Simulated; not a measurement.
# CrO3K, r2SCAN: a self-consistent calculation at fixed positions

Program: an electronic-structure code (development build), plane waves with its own PAW datasets. The cell is a known structure type with other elements put in, at an estimated volume. It was generated, and needn't be a real material.

## Input

Lengths are in Å, energies in eV and positions fractional. Keys for the starting density, mixing and convergence are left out.

```yaml
crystal:
  lattice:
    - [3.73252793, 0.0, 0.0]
    - [0.0, 3.73252793, 0.0]
    - [0.0, 0.0, 3.73252793]
  atoms:
    - { symbol: Cr, position: [0.0, 0.0, 0.0], spin: 2.47 }
    - { symbol: O, position: [0.5, 0.0, 0.0] }
    - { symbol: O, position: [0.0, 0.5, 0.0] }
    - { symbol: O, position: [0.0, 0.0, 0.5] }
    - { symbol: K, position: [0.5, 0.5, 0.5] }
kpoints:
  mp_grid: { grid: [5, 5, 5], shift: [0.0, 0.0, 0.0] }
magnetization:
  spin_polarized: true
scf:
  occupations: { method: gaussian, width: 0.0758 }
  lower_state_search: "off"
hamiltonian:
  pseudopotentials: { kind: paw }
  xc: r2scan
basis:
  ecutwfc: 500
```

## Result

- Free energy: -6632.1266 eV per cell, -1326.4253 eV per atom (its zero depends on the PAW datasets)
- Valence electrons: 41
- Spin: collinear
- Total spin moment of the cell: about 1.0 μB

Electrons near each atom are the smooth valence density's integral over a sphere (radii in Å: Cr 1.40, O 0.95, K 1.40). The spheres may overlap, only waves up to 11 Å⁻¹ are summed, and the values aren't ionic charges. The spin moments are the program's own, from other spheres that don't overlap.

| Atom | Electrons | Spin moment, μB |
|---|---|---|
| Cr 1 | 15.03 | 1.02 |
| O 2 | 5.73 | -0.07 |
| O 3 | 5.73 | -0.07 |
| O 4 | 5.73 | -0.07 |
| K 5 | 8.04 | -0.01 |

Long-wave Fourier components of the smooth valence density, as its integral over the cell times exp(-iG·r), in electrons:

| h k l | d, Å | Re | Im |
|---|---|---|---|
| 0 0 1 | 3.732 | 9.26 | 0.00 |
| 0 1 0 | 3.732 | 9.26 | 0.00 |
| 1 0 0 | 3.732 | 9.26 | 0.00 |
| 0 1 1 | 2.639 | 8.68 | 0.00 |
| 0 1 -1 | 2.639 | 8.68 | 0.00 |
| 1 0 1 | 2.639 | 8.68 | 0.00 |
| 1 0 -1 | 2.639 | 8.68 | 0.00 |
| 1 1 0 | 2.639 | 8.68 | 0.00 |
| 1 -1 0 | 2.639 | 8.68 | 0.00 |
| 1 1 1 | 2.155 | -6.35 | 0.00 |
| 1 1 -1 | 2.155 | -6.35 | 0.00 |
| 1 -1 1 | 2.155 | -6.35 | 0.00 |
| 1 -1 -1 | 2.155 | -6.35 | 0.00 |
| 0 0 2 | 1.866 | 16.7 | 0.00 |

This state isn't known to be the ground state.
